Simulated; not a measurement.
# Pa, PBE: a self-consistent calculation at fixed positions

Program: an electronic-structure code (development build), plane waves with its own PAW datasets. The cell is a known structure type with other elements put in, then strained and with its atoms displaced. It was generated, and needn't be a real material.

## Input

Lengths are in Å, energies in eV and positions fractional. Keys for the starting density, mixing and convergence are left out.

```yaml
crystal:
  lattice:
    - [-0.014706, 2.187731, 2.217281]
    - [2.365277, -0.010357, 2.212931]
    - [2.415932, 2.234036, -0.061011]
  atoms:
    - { symbol: Pa, position: [0.985682, 0.017281, 0.005516] }
kpoints:
  mp_grid: { grid: [7, 7, 7], shift: [0.5, 0.0, 0.0] }
magnetization:
  spin_polarized: false
scf:
  occupations: { method: fermi_dirac }
  lower_state_search: "off"
hamiltonian:
  pseudopotentials: { kind: paw }
  xc: pbe
basis:
  ecutwfc: 420
```

## Result

- Free energy: -13647.8041 eV per cell, -13647.8041 eV per atom (its zero depends on the PAW datasets)
- Energy extrapolated to zero smearing: -13647.7709 eV per cell
- Valence electrons: 13
- k-points at the start of the run: 172
- Spin: not polarised

Electrons near each atom are the smooth valence density's integral over a sphere (radii in Å: Pa 1.40). The spheres may overlap, only waves up to 11 Å⁻¹ are summed, and the values aren't ionic charges.

| Atom | Electrons |
|---|---|
| Pa 1 | 10.08 |

Long-wave Fourier components of the smooth valence density, as its integral over the cell times exp(-iG·r), in electrons:

| h k l | d, Å | Re | Im |
|---|---|---|---|
| 0 0 1 | 2.696 | 3.77 | -0.13 |
| 1 0 0 | 2.622 | 3.51 | 0.32 |
| 0 1 0 | 2.621 | 3.51 | -0.38 |
| 1 1 1 | 2.601 | 3.45 | -0.18 |
| 0 1 1 | 2.397 | 2.77 | -0.40 |
| 1 1 0 | 2.244 | 2.33 | -0.04 |
| 1 0 1 | 2.215 | 2.23 | 0.12 |
| 1 0 -1 | 1.662 | 0.67 | 0.08 |
| 1 1 2 | 1.639 | 0.62 | -0.05 |
| 1 2 1 | 1.616 | 0.56 | -0.09 |
| 1 -1 0 | 1.615 | 0.55 | 0.11 |
| 0 1 -1 | 1.597 | 0.52 | -0.04 |
| 2 1 1 | 1.557 | 0.43 | 0.02 |
| 0 1 2 | 1.447 | 0.11 | -0.02 |

This state isn't known to be the ground state.
